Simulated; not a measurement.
# CdVO3, r2SCAN with spin-orbit coupling: a self-consistent calculation at fixed positions

Program: an electronic-structure code (development build), plane waves with its own PAW datasets. The cell is a known structure type with other elements put in, at an estimated volume. It was generated, and needn't be a real material.

## Input

Lengths are in Å, energies in eV and positions fractional. Keys for the starting density, mixing and convergence are left out.

```yaml
crystal:
  lattice:
    - [3.679263, 0.0, 0.0]
    - [0.0, 3.679263, 0.0]
    - [0.0, 0.0, 3.679263]
  atoms:
    - { symbol: Cd, position: [0.0, 0.0, 0.0] }
    - { symbol: V, position: [0.5, 0.5, 0.5], spin: 2, spin_axis: [1.0, 0.0, 0.0] }
    - { symbol: O, position: [0.0, 0.0, 0.5] }
    - { symbol: O, position: [0.5, 0.0, 0.0] }
    - { symbol: O, position: [0.0, 0.5, 0.0] }
kpoints:
  mp_grid: { grid: [5, 5, 5], shift: [0.5, 0.5, 0.5] }
magnetization:
  noncollinear: true
  spin_orbit: true
scf:
  occupations: { method: fermi_dirac }
hamiltonian:
  pseudopotentials: { kind: paw_fr }
  xc: r2scan
basis:
  ecutwfc: 500
```

## Result

- Free energy: -12872.6000 eV per cell, -2574.5200 eV per atom (its zero depends on the PAW datasets)
- Energy extrapolated to zero smearing: -12872.5552 eV per cell
- Valence electrons: 51
- k-points at the start of the run: 18
- Spin: spinor wavefunctions
- Total spin moment of the cell: about (2.7, 0.0, 0.0) μB

Electrons near each atom are the smooth valence density's integral over a sphere (radii in Å: Cd 1.40, V 1.40, O 0.95). The spheres may overlap, only waves up to 11 Å⁻¹ are summed, and the values aren't ionic charges. The spin moments are the program's own, under a smooth weight round each atom that overlaps its neighbours', so an atom can show some of a neighbour's spin and they needn't add up to the total.

| Atom | Electrons | Spin moment (x, y, z), μB |
|---|---|---|
| Cd 1 | 21.25 | 0.00, 0.00, 0.00 |
| V 2 | 11.46 | 2.36, 0.00, 0.00 |
| O 3 | 5.88 | 0.03, 0.00, 0.00 |
| O 4 | 5.88 | 0.03, 0.00, 0.00 |
| O 5 | 5.88 | 0.03, 0.00, 0.00 |

Long-wave Fourier components of the smooth valence density, as the integral over the cell of the density times exp(-iG·r), in electrons:

| h k l | d, Å | Re | Im |
|---|---|---|---|
| 0 0 1 | 3.679 | 10.6 | 0.00 |
| 0 1 0 | 3.679 | 10.6 | 0.00 |
| 1 0 0 | 3.679 | 10.6 | 0.00 |
| 0 1 1 | 2.602 | 15.4 | 0.00 |
| 0 1 -1 | 2.602 | 15.4 | 0.00 |
| 1 0 1 | 2.602 | 15.4 | 0.00 |
| 1 0 -1 | 2.602 | 15.4 | 0.00 |
| 1 1 0 | 2.602 | 15.4 | 0.00 |
| 1 -1 0 | 2.602 | 15.4 | 0.00 |
| 1 1 1 | 2.124 | -6.19 | 0.00 |
| 1 1 -1 | 2.124 | -6.19 | 0.00 |
| 1 -1 1 | 2.124 | -6.19 | 0.00 |
| 1 -1 -1 | 2.124 | -6.19 | 0.00 |
| 0 0 2 | 1.840 | 21.7 | 0.00 |

A later search on this cell and these settings reached a state 37 meV per atom lower, so the state above isn't the ground state.
